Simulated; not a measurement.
# Mn2Cl7Rb3, PBEsol: a self-consistent calculation at fixed positions

Program: an electronic-structure code (development build), plane waves with its own PAW datasets. The cell is a slab in vacuum. It was generated, and needn't be a real material.

## Input

Lengths are in Å, energies in eV and positions fractional. Keys for the starting density, mixing and convergence are left out.

```yaml
crystal:
  lattice:
    - [7.397644, 0.0, 0.0]
    - [3.705388, -13.433143, 0.0]
    - [0.0, 0.0, 15.224082]
  atoms:
    - { symbol: Mn, position: [0.721329, 0.796556, 0.063079] }
    - { symbol: Mn, position: [0.519421, 0.203039, 0.062054] }
    - { symbol: Cl, position: [0.27063, 0.201381, 0.179928] }
    - { symbol: Cl, position: [0.761564, 0.203113, 0.178824] }
    - { symbol: Cl, position: [0.472224, 0.800954, 0.182084] }
    - { symbol: Cl, position: [0.983547, 0.800143, 0.185906] }
    - { symbol: Cl, position: [0.826244, 0.589772, 0.059217] }
    - { symbol: Cl, position: [0.424872, 0.414742, 0.061038] }
    - { symbol: Cl, position: [0.636285, 0.994781, 0.060538] }
    - { symbol: Rb, position: [0.121272, 0.997171, 0.058738] }
    - { symbol: Rb, position: [0.95043, 0.356719, 0.060453] }
    - { symbol: Rb, position: [0.313907, 0.637035, 0.062782] }
kpoints:
  mp_grid: { grid: [3, 2, 1], shift: [0.5, 0.5, 0.0] }
magnetization:
  spin_polarized: false
scf:
  occupations: { method: fermi_dirac, width: 0.0244 }
  lower_state_search: "off"
hamiltonian:
  pseudopotentials: { kind: paw }
  xc: pbesol
basis:
  ecutwfc: 420
```

## Result

- Free energy: -24817.8978 eV per cell, -2068.1581 eV per atom (its zero depends on the PAW datasets)
- Energy extrapolated to zero smearing: -24817.8436 eV per cell
- Valence electrons: 106
- k-points at the start of the run: 3
- Spin: not polarised

Electrons near each atom are the smooth valence density's integral over a sphere (radii in Å: Mn 1.40, Cl 1.28, Rb 1.40). The spheres may overlap, only waves up to 11 Å⁻¹ are summed, and the values aren't ionic charges.

| Atom | Electrons |
|---|---|
| Mn 1 | 13.73 |
| Mn 2 | 13.76 |
| Cl 3 | 6.09 |
| Cl 4 | 6.09 |
| Cl 5 | 6.08 |
| Cl 6 | 6.07 |
| Cl 7 | 6.12 |
| Cl 8 | 6.12 |
| Cl 9 | 6.10 |
| Rb 10 | 7.41 |
| Rb 11 | 7.44 |
| Rb 12 | 7.44 |

Long-wave Fourier components of the smooth valence density, as the integral over the cell of the density times exp(-iG·r), in electrons:

| h k l | d, Å | Re | Im |
|---|---|---|---|
| 0 0 1 | 15.224 | 81.3 | -54.0 |
| 0 1 0 | 13.433 | 9.49 | 0.30 |
| 0 1 1 | 10.073 | 4.77 | -8.06 |
| 0 1 -1 | 10.073 | 4.06 | 7.86 |
| 0 0 2 | 7.612 | 33.1 | -68.3 |
| 1 1 0 | 7.133 | -12.2 | 12.5 |
| 1 0 0 | 7.131 | -13.8 | 12.7 |
| 0 2 0 | 6.717 | -26.3 | 0.71 |
| 0 1 2 | 6.623 | -4.17 | -7.17 |
| 0 1 -2 | 6.623 | -3.95 | 6.28 |
| 1 1 1 | 6.459 | -6.31 | 15.5 |
| 1 1 -1 | 6.459 | -16.3 | 6.68 |
| 1 0 1 | 6.458 | -8.01 | 17.2 |
| 1 0 -1 | 6.458 | -17.0 | 6.42 |

This state isn't known to be the ground state. Spin polarisation was switched off, and a magnetic state may lie much lower.
